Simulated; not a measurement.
# Si2Co2O6, a composed functional: a self-consistent calculation at fixed positions

Program: an electronic-structure code (development build), plane waves with its own PAW datasets. The cell is a known structure type with other elements put in, at an estimated volume. It was generated, and needn't be a real material.

## Input

Lengths are in Å, energies in eV and positions fractional. Keys for the starting density, mixing and convergence are left out.

```yaml
crystal:
  lattice:
    - [2.467573, 4.273958, 0.0]
    - [-2.467573, 4.273958, 0.0]
    - [0.0, -2.849306, 5.153846]
  atoms:
    - { symbol: Si, position: [0.25, 0.25, 0.75] }
    - { symbol: Si, position: [0.75, 0.75, 0.25] }
    - { symbol: Co, position: [0.0, 0.0, 0.0] }
    - { symbol: Co, position: [0.5, 0.5, 0.5] }
    - { symbol: O, position: [0.5481, 0.9519, 0.75] }
    - { symbol: O, position: [0.25, 0.5481, 0.75] }
    - { symbol: O, position: [0.9519, 0.25, 0.75] }
    - { symbol: O, position: [0.4519, 0.0481, 0.25] }
    - { symbol: O, position: [0.75, 0.4519, 0.25] }
    - { symbol: O, position: [0.0481, 0.75, 0.25] }
kpoints:
  mp_grid: { grid: [5, 5, 4], shift: [0.5, 0.5, 0.5] }
magnetization:
  spin_polarized: false
scf:
  occupations: { method: cold, width: 0.1878 }
  lower_state_search: "off"
hamiltonian:
  pseudopotentials: { kind: paw }
  xc: { exchange: r2scan, correlation: pbesol }
basis:
  ecutwfc: 500
```

## Result

- Free energy: -14972.5676 eV per cell, -1497.2568 eV per atom (its zero depends on the PAW datasets)
- Energy extrapolated to zero smearing: -14972.5418 eV per cell
- Valence electrons: 78
- k-points at the start of the run: 30
- Spin: not polarised

Electrons near each atom are the smooth valence density's integral over a sphere (radii in Å: Si 1.40, Co 1.39, O 0.95). The spheres may overlap, only waves up to 11 Å⁻¹ are summed, and the values aren't ionic charges.

| Atom | Electrons |
|---|---|
| Si 1 | 8.46 |
| Si 2 | 8.46 |
| Co 3 | 16.21 |
| Co 4 | 16.21 |
| O 5 | 5.96 |
| O 6 | 5.96 |
| O 7 | 5.96 |
| O 8 | 5.96 |
| O 9 | 5.96 |
| O 10 | 5.96 |

Long-wave Fourier components of the smooth valence density, as the integral over the cell of the density times exp(-iG·r), in electrons:

| h k l | d, Å | Re | Im |
|---|---|---|---|
| 0 1 -1 | 3.740 | 20.2 | 0.00 |
| 1 1 0 | 3.740 | 20.2 | 0.00 |
| 1 0 -1 | 3.740 | 20.2 | 0.00 |
| 0 1 1 | 2.867 | 29.7 | 0.00 |
| 1 0 1 | 2.867 | 29.7 | 0.00 |
| 1 1 -2 | 2.867 | 29.7 | 0.00 |
| 0 0 2 | 2.577 | -2.90 | 0.00 |
| 1 2 -1 | 2.468 | 12.0 | 0.00 |
| 1 -1 0 | 2.468 | 12.0 | 0.00 |
| 2 1 -1 | 2.468 | 12.0 | 0.00 |
| 1 2 0 | 2.226 | -17.4 | 0.00 |
| 1 2 -2 | 2.226 | 17.4 | 0.00 |
| 1 -1 1 | 2.226 | -17.4 | 0.00 |
| 1 -1 -1 | 2.226 | 17.4 | 0.00 |

This state isn't known to be the ground state. Spin polarisation was switched off, and a magnetic state may lie much lower.
